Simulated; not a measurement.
# NiO2H2, ωPBEh: a self-consistent calculation at fixed positions

Program: an electronic-structure code (development build), plane waves with its own PAW datasets. The cell matches entry 1548811 of the Crystallography Open Database, at 1.004 times its volume per atom.

## Input

Lengths are in Å, energies in eV and positions fractional. Keys for the starting density, mixing and convergence are left out.

```yaml
crystal:
  lattice:
    - [3.131367, 0.0, 0.0]
    - [-1.565684, 2.711845, 0.0]
    - [0.0, 0.0, 4.612728]
  atoms:
    - { symbol: Ni, position: [0.0, 0.0, 0.0], spin: 2.0 }
    - { symbol: O, position: [0.3333, 0.6667, 0.2153] }
    - { symbol: O, position: [0.6667, 0.3333, 0.7847] }
    - { symbol: H, position: [0.3333, 0.6667, 0.4537] }
    - { symbol: H, position: [0.6667, 0.3333, 0.5463] }
kpoints:
  mp_grid: { grid: [4, 4, 2], shift: [0, 0, 0] }
magnetization:
  spin_polarized: true
scf:
  occupations: { method: fermi_dirac, width: 0.0692 }
hamiltonian:
  pseudopotentials: { kind: paw }
  xc: wpbeh
basis:
  ecutwfc: 420
```

## Result

The hybrid ran on the mesh above. Its free energy and density were then corrected to a 7×7×4 mesh, by adding the change that a PBE run showed between the two meshes.

- Free energy: -7005.3688 eV per cell, -1401.0738 eV per atom (its zero depends on the PAW datasets)
- Valence electrons: 32
- k-points at the start of the run: 14
- Spin: collinear
- Total spin moment of the cell: about 2.0 μB

Electrons near each atom are the smooth valence density's integral over a sphere (radii in Å: Ni 1.38, O 0.95, H 0.66). The spheres may overlap, only waves up to 11 Å⁻¹ are summed, and the values aren't ionic charges. The spin moments are the program's own, from other spheres that don't overlap.

| Atom | Electrons | Spin moment, μB |
|---|---|---|
| Ni 1 | 17.68 | 1.72 |
| O 2 | 5.79 | 0.07 |
| O 3 | 5.79 | 0.07 |
| H 4 | 0.78 | 0.00 |
| H 5 | 0.78 | 0.00 |

Long-wave Fourier components of the smooth valence density, as its integral over the cell times exp(-iG·r), in electrons:

| h k l | d, Å | Re | Im |
|---|---|---|---|
| 0 0 1 | 4.613 | 16.6 | 0.00 |
| 0 1 0 | 2.712 | 8.19 | 0.00 |
| 1 0 0 | 2.712 | 8.19 | 0.00 |
| 1 -1 0 | 2.712 | 8.19 | 0.00 |
| 0 1 1 | 2.338 | 17.7 | 0.00 |
| 0 1 -1 | 2.338 | 4.95 | 0.00 |
| 1 0 1 | 2.338 | 4.95 | 0.00 |
| 1 0 -1 | 2.338 | 17.7 | 0.00 |
| 1 -1 1 | 2.338 | 17.7 | 0.00 |
| 1 -1 -1 | 2.338 | 4.95 | 0.00 |
| 0 0 2 | 2.306 | 5.57 | 0.00 |
| 0 1 2 | 1.757 | 12.9 | 0.00 |
| 0 1 -2 | 1.757 | 9.90 | 0.00 |
| 1 0 2 | 1.757 | 9.90 | 0.00 |

This state isn't known to be the ground state.
